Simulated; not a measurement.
# Zn4Mg4, r2SCAN: a self-consistent calculation at fixed positions

Program: an electronic-structure code (development build), plane waves with its own PAW datasets. The cell is a crystal's, with a point defect. It was generated, and needn't be a real material.

## Input

Lengths are in Å, energies in eV and positions fractional. Keys for the starting density, mixing and convergence are left out.

```yaml
crystal:
  lattice:
    - [4.609627, -0.004399, -0.002516]
    - [-0.005673, 5.930106, -0.005177]
    - [-0.002653, -0.004233, 4.88103]
  atoms:
    - { symbol: Zn, position: [0.233605, 0.009503, 0.178624] }
    - { symbol: Zn, position: [0.293527, 0.523373, 0.145926] }
    - { symbol: Zn, position: [0.79231, 0.005662, 0.824327] }
    - { symbol: Mg, position: [0.831722, 0.567659, 0.779334] }
    - { symbol: Mg, position: [0.262625, 0.208356, 0.707832] }
    - { symbol: Mg, position: [0.216928, 0.765429, 0.681685] }
    - { symbol: Mg, position: [0.724924, 0.271558, 0.274359] }
    - { symbol: Zn, position: [0.755592, 0.744466, 0.321825] }
kpoints:
  mp_grid: { grid: [4, 3, 4], shift: [0.0, 0.0, 0.5] }
magnetization:
  spin_polarized: false
scf:
  occupations: { method: gaussian, width: 0.2738 }
  lower_state_search: "off"
hamiltonian:
  pseudopotentials: { kind: paw }
  xc: r2scan
basis:
  ecutwfc: 500
```

## Result

- Free energy: -21006.4157 eV per cell, -2625.8020 eV per atom (its zero depends on the PAW datasets)
- Energy extrapolated to zero smearing: -21006.3807 eV per cell
- Valence electrons: 88
- k-points at the start of the run: 24
- Spin: not polarised

Electrons near each atom are the smooth valence density's integral over a sphere (radii in Å: Zn 1.40, Mg 1.40). The spheres may overlap, only waves up to 11 Å⁻¹ are summed, and the values aren't ionic charges.

| Atom | Electrons |
|---|---|
| Zn 1 | 11.31 |
| Zn 2 | 11.29 |
| Zn 3 | 11.41 |
| Mg 4 | 9.23 |
| Mg 5 | 9.10 |
| Mg 6 | 9.25 |
| Mg 7 | 9.00 |
| Zn 8 | 11.28 |

Long-wave Fourier components of the smooth valence density, as the integral over the cell of the density times exp(-iG·r), in electrons:

| h k l | d, Å | Re | Im |
|---|---|---|---|
| 0 1 0 | 5.930 | 4.39 | 6.47 |
| 0 0 1 | 4.881 | 5.42 | -1.64 |
| 1 0 0 | 4.610 | 5.22 | -0.93 |
| 0 1 -1 | 3.772 | 2.01 | -7.57 |
| 0 1 1 | 3.765 | -0.40 | 1.18 |
| 1 -1 0 | 3.643 | 6.00 | -6.34 |
| 1 1 0 | 3.636 | -0.81 | 3.21 |
| 1 0 -1 | 3.353 | 0.09 | -12.7 |
| 1 0 1 | 3.349 | 0.31 | 4.43 |
| 0 2 0 | 2.965 | 1.27 | -10.3 |
| 1 -1 1 | 2.920 | 0.77 | 4.38 |
| 1 -1 -1 | 2.919 | 0.03 | 7.48 |
| 1 1 -1 | 2.919 | 7.70 | 9.92 |
| 1 1 1 | 2.913 | -0.08 | -2.22 |

This state isn't known to be the ground state.
